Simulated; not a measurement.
# RbBr, a composed functional: a self-consistent calculation at fixed positions

Program: an electronic-structure code (development build), plane waves with its own PAW datasets. The cell is a known structure type with other elements put in, at an estimated volume. It was generated, and needn't be a real material.

## Input

Lengths are in Å, energies in eV and positions fractional. Keys for the starting density, mixing and convergence are left out.

```yaml
crystal:
  lattice:
    - [0.0, 3.352574, 3.352574]
    - [3.352574, 0.0, 3.352574]
    - [3.352574, 3.352574, 0.0]
  atoms:
    - { symbol: Rb, position: [0.0, 0.0, 0.0] }
    - { symbol: Br, position: [0.5, 0.5, 0.5] }
kpoints:
  mp_grid: { grid: [5, 5, 5], shift: [0.0, 0.0, 0.0] }
magnetization:
  spin_polarized: false
scf:
  occupations: { method: fermi_dirac }
  lower_state_search: "off"
hamiltonian:
  pseudopotentials: { kind: paw }
  xc:
    exchange: { pbe: { weight: 1.0, kappa: 0.606, mu: 0.191 } }
    correlation: pbe
basis:
  ecutwfc: 420
```

## Result

- Free energy: -6015.8815 eV per cell, -3007.9407 eV per atom (its zero depends on the PAW datasets)
- Energy extrapolated to zero smearing: -6015.8815 eV per cell
- Valence electrons: 16
- k-points at the start of the run: 10
- Spin: not polarised

Electrons near each atom are the smooth valence density's integral over a sphere (radii in Å: Rb 1.40, Br 1.40). The spheres may overlap, only waves up to 11 Å⁻¹ are summed, and the values aren't ionic charges.

| Atom | Electrons |
|---|---|
| Rb 1 | 7.47 |
| Br 2 | 6.11 |

Long-wave Fourier components of the smooth valence density, as its integral over the cell times exp(-iG·r), in electrons:

| h k l | d, Å | Re | Im |
|---|---|---|---|
| 0 1 0 | 3.871 | 1.22 | 0.00 |
| 1 0 0 | 3.871 | 1.22 | 0.00 |
| 1 1 1 | 3.871 | 1.22 | 0.00 |
| 0 0 1 | 3.871 | 1.22 | 0.00 |
| 0 1 1 | 3.353 | 8.28 | 0.00 |
| 1 0 1 | 3.353 | 8.28 | 0.00 |
| 1 1 0 | 3.353 | 8.28 | 0.00 |
| 0 1 -1 | 2.371 | 4.39 | 0.00 |
| 1 0 -1 | 2.371 | 4.39 | 0.00 |
| 1 1 2 | 2.371 | 4.39 | 0.00 |
| 1 2 1 | 2.371 | 4.39 | 0.00 |
| 1 -1 0 | 2.371 | 4.39 | 0.00 |
| 2 1 1 | 2.371 | 4.39 | 0.00 |
| 0 1 2 | 2.022 | 1.14 | 0.00 |

This state isn't known to be the ground state.
